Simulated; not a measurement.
# BiS4Cu3, PBEsol with spin-orbit coupling: a self-consistent calculation at fixed positions

Program: an electronic-structure code (development build), plane waves with its own PAW datasets. The cell is a known structure type with other elements put in, at an estimated volume. It was generated, and needn't be a real material.

## Input

Lengths are in Å, energies in eV and positions fractional. Keys for the starting density, mixing and convergence are left out.

```yaml
crystal:
  lattice:
    - [0.0, 5.50207634, 0.0]
    - [5.50207634, 0.0, 0.0]
    - [2.75103766, 2.75103766, -5.50207634]
  atoms:
    - { symbol: Bi, position: [0.0, 0.0, 0.0] }
    - { symbol: S, position: [0.375, 0.375, 0.75] }
    - { symbol: S, position: [0.625, 0.125, 0.25] }
    - { symbol: S, position: [0.875, 0.875, 0.75] }
    - { symbol: S, position: [0.125, 0.625, 0.25] }
    - { symbol: Cu, position: [0.75, 0.25, 0.5], spin: 1, spin_axis: [0.40825, 0.40825, -0.8165] }
    - { symbol: Cu, position: [0.25, 0.75, 0.5], spin: 1, spin_axis: [0.40825, 0.40825, -0.8165] }
    - { symbol: Cu, position: [0.5, 0.5, 0.0], spin: 1, spin_axis: [0.40825, 0.40825, -0.8165] }
kpoints:
  mp_grid: { grid: [4, 4, 3], shift: [0.0, 0.0, 0.5] }
magnetization:
  noncollinear: true
  spin_orbit: true
scf:
  occupations: { method: fermi_dirac }
hamiltonian:
  pseudopotentials: { kind: paw_fr }
  xc: pbesol
basis:
  ecutwfc: 420
```

## Result

- Free energy: -35590.1375 eV per cell, -4448.7672 eV per atom (its zero depends on the PAW datasets)
- Energy extrapolated to zero smearing: -35590.1090 eV per cell
- Valence electrons: 96
- k-points at the start of the run: 26
- Spin: spinor wavefunctions, with every site's spin moment under 0.01 μB

Electrons near each atom are the smooth valence density's integral over a sphere (radii in Å: Bi 1.40, S 1.32, Cu 1.40). The spheres may overlap, only waves up to 11 Å⁻¹ are summed, and the values aren't ionic charges.

| Atom | Electrons |
|---|---|
| Bi 1 | 13.17 |
| S 2 | 5.40 |
| S 3 | 5.40 |
| S 4 | 5.40 |
| S 5 | 5.40 |
| Cu 6 | 18.53 |
| Cu 7 | 18.53 |
| Cu 8 | 18.52 |

Long-wave Fourier components of the smooth valence density, as its integral over the cell times exp(-iG·r), in electrons:

| h k l | d, Å | Re | Im |
|---|---|---|---|
| 0 0 1 | 5.502 | -5.43 | 0.00 |
| 0 1 0 | 4.921 | -5.68 | 0.00 |
| 1 0 0 | 4.921 | -5.68 | 0.00 |
| 0 1 1 | 4.921 | -5.68 | 0.00 |
| 1 0 1 | 4.921 | -5.68 | 0.00 |
| 1 -1 0 | 3.891 | -6.29 | 0.00 |
| 1 1 1 | 3.891 | -6.29 | 0.00 |
| 1 1 0 | 3.177 | 53.0 | 11.4 |
| 1 -1 1 | 3.177 | 53.0 | 11.4 |
| 1 -1 -1 | 3.177 | 53.0 | -11.4 |
| 1 1 2 | 3.177 | 53.0 | -11.4 |
| 0 1 -1 | 3.052 | -6.77 | 0.00 |
| 1 0 -1 | 3.052 | -6.77 | 0.00 |
| 0 1 2 | 3.052 | -6.77 | 0.00 |

This state isn't known to be the ground state.
